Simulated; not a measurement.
# Cu4ZrZn, PBE: a self-consistent calculation at fixed positions

Program: an electronic-structure code (development build), plane waves with its own PAW datasets. The cell is a known structure type with other elements put in, then strained and with its atoms displaced. It was generated, and needn't be a real material.

## Input

Lengths are in Å, energies in eV and positions fractional. Keys for the starting density, mixing and convergence are left out.

```yaml
crystal:
  lattice:
    - [-0.068576, 3.440166, 3.546614]
    - [3.527351, -0.083273, 3.561311]
    - [3.5281, 3.455612, -0.084022]
  atoms:
    - { symbol: Cu, position: [0.569085, 0.646537, 0.61568] }
    - { symbol: Cu, position: [0.076304, 0.635737, 0.672423] }
    - { symbol: Cu, position: [0.627284, 0.635199, 0.130314] }
    - { symbol: Cu, position: [0.678607, 0.097039, 0.59007] }
    - { symbol: Zr, position: [0.946703, 0.043936, 0.984664] }
    - { symbol: Zn, position: [0.188101, 0.221656, 0.229021] }
kpoints:
  mp_grid: { grid: [5, 4, 4], shift: [0.0, 0.0, 0.5] }
magnetization:
  spin_polarized: false
scf:
  occupations: { method: fermi_dirac, width: 0.0463 }
  lower_state_search: "off"
hamiltonian:
  pseudopotentials: { kind: paw }
  xc: pbe
basis:
  ecutwfc: 420
```

## Result

- Free energy: -34003.2214 eV per cell, -5667.2036 eV per atom (its zero depends on the PAW datasets)
- Energy extrapolated to zero smearing: -34003.2144 eV per cell
- Valence electrons: 100
- k-points at the start of the run: 40
- Spin: not polarised

Electrons near each atom are the smooth valence density's integral over a sphere (radii in Å: Cu 1.40, Zr 1.40, Zn 1.40). The spheres may overlap, only waves up to 11 Å⁻¹ are summed, and the values aren't ionic charges.

| Atom | Electrons |
|---|---|
| Cu 1 | 18.76 |
| Cu 2 | 18.89 |
| Cu 3 | 18.78 |
| Cu 4 | 18.93 |
| Zr 5 | 9.95 |
| Zn 6 | 11.33 |

Long-wave Fourier components of the smooth valence density, as its integral over the cell times exp(-iG·r), in electrons:

| h k l | d, Å | Re | Im |
|---|---|---|---|
| 0 1 0 | 4.135 | -8.68 | 16.5 |
| 0 0 1 | 4.134 | -13.3 | 13.2 |
| 1 0 0 | 4.111 | -7.62 | 19.4 |
| 1 1 1 | 4.006 | -26.2 | -10.3 |
| 1 1 0 | 3.594 | 0.20 | -4.77 |
| 0 1 1 | 3.561 | -13.2 | -4.28 |
| 1 0 1 | 3.488 | 3.31 | -0.27 |
| 1 0 -1 | 2.555 | 11.8 | -8.02 |
| 0 1 -1 | 2.539 | 11.4 | 0.10 |
| 1 -1 0 | 2.517 | 12.3 | 12.8 |
| 1 2 1 | 2.505 | 9.47 | -3.68 |
| 2 1 1 | 2.469 | 9.64 | -7.48 |
| 1 1 2 | 2.468 | 8.82 | 3.21 |
| 1 1 -1 | 2.185 | 21.5 | -22.2 |

This state isn't known to be the ground state.
